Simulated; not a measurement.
# LaRbO2, PBE: a self-consistent calculation at fixed positions

Program: an electronic-structure code (development build), plane waves with its own PAW datasets. The cell is a known structure type with other elements put in, then strained and with its atoms displaced. It was generated, and needn't be a real material.

## Input

Lengths are in Å, energies in eV and positions fractional. Keys for the starting density, mixing and convergence are left out.

```yaml
crystal:
  lattice:
    - [3.564836, -0.13191, -0.00873]
    - [-1.896656, 3.104878, -0.084923]
    - [-1.836408, 0.891028, 6.592872]
  atoms:
    - { symbol: La, position: [0.508906, 0.47364, 0.489254] }
    - { symbol: Rb, position: [0.040616, 0.03512, 0.980854] }
    - { symbol: O, position: [0.240032, 0.824141, 0.643601] }
    - { symbol: O, position: [0.803937, 0.245638, 0.32037] }
kpoints:
  mp_grid: { grid: [6, 6, 3], shift: [0.0, 0.0, 0.0] }
magnetization:
  spin_polarized: false
scf:
  occupations: { method: fermi_dirac }
  lower_state_search: "off"
hamiltonian:
  pseudopotentials: { kind: paw }
  xc: pbe
basis:
  ecutwfc: 420
```

## Result

- Free energy: -10656.4750 eV per cell, -2664.1188 eV per atom (its zero depends on the PAW datasets)
- Energy extrapolated to zero smearing: -10656.4750 eV per cell
- Valence electrons: 32
- k-points at the start of the run: 56
- Spin: not polarised

Electrons near each atom are the smooth valence density's integral over a sphere (radii in Å: La 1.40, Rb 1.40, O 0.95). The spheres may overlap, only waves up to 11 Å⁻¹ are summed, and the values aren't ionic charges.

| Atom | Electrons |
|---|---|
| La 1 | 8.69 |
| Rb 2 | 7.50 |
| O 3 | 5.76 |
| O 4 | 5.71 |

Long-wave Fourier components of the smooth valence density, as the integral over the cell of the density times exp(-iG·r), in electrons:

| h k l | d, Å | Re | Im |
|---|---|---|---|
| 0 0 1 | 6.610 | -7.51 | -0.43 |
| 0 0 2 | 3.305 | 4.96 | 0.76 |
| 1 -1 -1 | 3.122 | 1.13 | 0.54 |
| 1 -1 0 | 3.042 | 0.00 | -1.75 |
| 0 1 0 | 3.020 | 2.22 | -2.10 |
| 1 0 0 | 2.924 | 1.75 | -1.05 |
| 1 0 -1 | 2.875 | -0.64 | 0.16 |
| 0 1 1 | 2.851 | -0.85 | 1.38 |
| 0 1 -1 | 2.654 | 12.2 | -2.79 |
| 1 -1 -2 | 2.645 | 13.0 | -3.05 |
| 1 0 1 | 2.510 | 11.9 | -0.54 |
| 1 -1 1 | 2.506 | 6.80 | 2.00 |
| 1 0 -2 | 2.420 | 5.59 | -3.04 |
| 0 1 2 | 2.342 | 6.01 | -0.62 |

This state isn't known to be the ground state.
